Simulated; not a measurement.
# AgCd, PBE: a self-consistent calculation at fixed positions

Program: an electronic-structure code (development build), plane waves with its own PAW datasets. The cell is a known structure type with other elements put in, then strained and with its atoms displaced. It was generated, and needn't be a real material.

## Input

Lengths are in Å, energies in eV and positions fractional. Keys for the starting density, mixing and convergence are left out.

```yaml
crystal:
  lattice:
    - [3.532484, 0.046372, 0.046892]
    - [0.046372, 3.484358, -0.077601]
    - [0.046892, -0.077601, 3.548229]
  atoms:
    - { symbol: Ag, position: [0.006811, 0.951258, 0.055634] }
    - { symbol: Cd, position: [0.452303, 0.470466, 0.551719] }
kpoints:
  mp_grid: { grid: [5, 5, 5], shift: [0.5, 0.0, 0.5] }
magnetization:
  spin_polarized: false
scf:
  occupations: { method: fermi_dirac }
  lower_state_search: "off"
hamiltonian:
  pseudopotentials: { kind: paw }
  xc: pbe
basis:
  ecutwfc: 420
```

## Result

- Free energy: -15844.9608 eV per cell, -7922.4804 eV per atom (its zero depends on the PAW datasets)
- Energy extrapolated to zero smearing: -15844.9505 eV per cell
- Valence electrons: 39
- k-points at the start of the run: 63
- Spin: not polarised

Electrons near each atom are the smooth valence density's integral over a sphere (radii in Å: Ag 1.40, Cd 1.40). The spheres may overlap, only waves up to 11 Å⁻¹ are summed, and the values aren't ionic charges.

| Atom | Electrons |
|---|---|
| Ag 1 | 17.95 |
| Cd 2 | 18.65 |

Long-wave Fourier components of the smooth valence density, as its integral over the cell times exp(-iG·r), in electrons:

| h k l | d, Å | Re | Im |
|---|---|---|---|
| 0 0 1 | 3.545 | -0.88 | -0.07 |
| 1 0 0 | 3.531 | -0.16 | -5.00 |
| 0 1 0 | 3.481 | -1.20 | 1.49 |
| 0 1 -1 | 2.541 | 19.0 | 12.5 |
| 1 0 1 | 2.536 | 21.9 | -4.49 |
| 1 1 0 | 2.513 | 20.8 | 8.29 |
| 1 0 -1 | 2.468 | 19.5 | 9.96 |
| 1 -1 0 | 2.446 | 21.3 | -2.31 |
| 0 1 1 | 2.430 | 21.7 | -2.03 |
| 1 1 -1 | 2.063 | 0.52 | -1.94 |
| 1 -1 1 | 2.062 | -2.72 | -3.60 |
| 1 1 1 | 2.038 | -0.79 | -2.25 |
| 1 -1 -1 | 1.967 | -0.02 | -3.85 |
| 0 0 2 | 1.772 | 11.6 | -9.26 |

This state isn't known to be the ground state.
